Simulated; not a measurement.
# Ru2Sn8Mg2, PBE with spin-orbit coupling: a self-consistent calculation at fixed positions

Program: an electronic-structure code (development build), plane waves with its own PAW datasets. The cell is strained, with displaced atoms. It was generated, and needn't be a real material.

## Input

Lengths are in Å, energies in eV and positions fractional. Keys for the starting density, mixing and convergence are left out.

```yaml
crystal:
  lattice:
    - [-0.110049, 6.831741, -0.039191]
    - [6.996048, -0.110049, -0.118279]
    - [3.541005, 3.393319, -5.660572]
  atoms:
    - { symbol: Ru, position: [0.23758, 0.209373, 0.540368] }
    - { symbol: Ru, position: [0.690123, 0.723782, 0.544904] }
    - { symbol: Sn, position: [0.64107, 0.533903, 0.287797] }
    - { symbol: Sn, position: [0.538198, 0.010586, 0.249786] }
    - { symbol: Sn, position: [0.962388, 0.23587, 0.287838] }
    - { symbol: Sn, position: [0.240737, 0.679725, 0.282358] }
    - { symbol: Sn, position: [0.772974, 0.333921, 0.698999] }
    - { symbol: Sn, position: [0.968541, 0.821021, 0.732261] }
    - { symbol: Sn, position: [0.518822, 0.971797, 0.729802] }
    - { symbol: Sn, position: [0.281266, 0.481879, 0.715135] }
    - { symbol: Mg, position: [0.009163, 0.997558, 0.001806] }
    - { symbol: Mg, position: [0.536492, 0.509469, 0.965717] }
kpoints:
  mp_grid: { grid: [3, 3, 3], shift: [0.0, 0.0, 0.5] }
magnetization:
  noncollinear: true
  spin_orbit: true
scf:
  occupations: { method: fermi_dirac, width: 0.0259 }
hamiltonian:
  pseudopotentials: { kind: paw_fr }
  xc: pbe
basis:
  ecutwfc: 420
```

## Result

- Free energy: -63818.3379 eV per cell, -5318.1948 eV per atom (its zero depends on the PAW datasets)
- Energy extrapolated to zero smearing: -63818.3340 eV per cell
- Valence electrons: 164
- k-points at the start of the run: 14
- Spin: spinor wavefunctions, with every site's spin moment under 0.01 μB

Electrons near each atom are the smooth valence density's integral over a sphere (radii in Å: Ru 1.40, Sn 1.40, Mg 1.40). The spheres may overlap, only waves up to 11 Å⁻¹ are summed, and the values aren't ionic charges.

| Atom | Electrons |
|---|---|
| Ru 1 | 15.15 |
| Ru 2 | 15.29 |
| Sn 3 | 12.39 |
| Sn 4 | 12.27 |
| Sn 5 | 12.21 |
| Sn 6 | 12.31 |
| Sn 7 | 12.34 |
| Sn 8 | 12.33 |
| Sn 9 | 12.34 |
| Sn 10 | 12.37 |
| Mg 11 | 9.03 |
| Mg 12 | 9.26 |

Long-wave Fourier components of the smooth valence density, as its integral over the cell times exp(-iG·r), in electrons:

| h k l | d, Å | Re | Im |
|---|---|---|---|
| 0 1 1 | 6.019 | 3.35 | 3.72 |
| 1 0 1 | 5.857 | 2.18 | 3.48 |
| 0 1 0 | 5.833 | -3.46 | 2.76 |
| 1 0 0 | 5.793 | -11.3 | 7.26 |
| 0 0 1 | 5.579 | -26.0 | 8.99 |
| 1 -1 0 | 4.965 | 17.6 | 9.31 |
| 1 1 1 | 4.808 | 11.4 | -0.68 |
| 1 -1 -1 | 3.738 | -11.5 | -14.9 |
| 1 1 2 | 3.702 | -3.67 | 2.87 |
| 1 -1 1 | 3.680 | 4.47 | 6.77 |
| 1 1 0 | 3.585 | 2.31 | -9.95 |
| 0 2 1 | 3.495 | 3.94 | 7.26 |
| 2 0 1 | 3.414 | 21.0 | -3.86 |
| 0 1 2 | 3.332 | 0.20 | -7.86 |

This state isn't known to be the ground state.
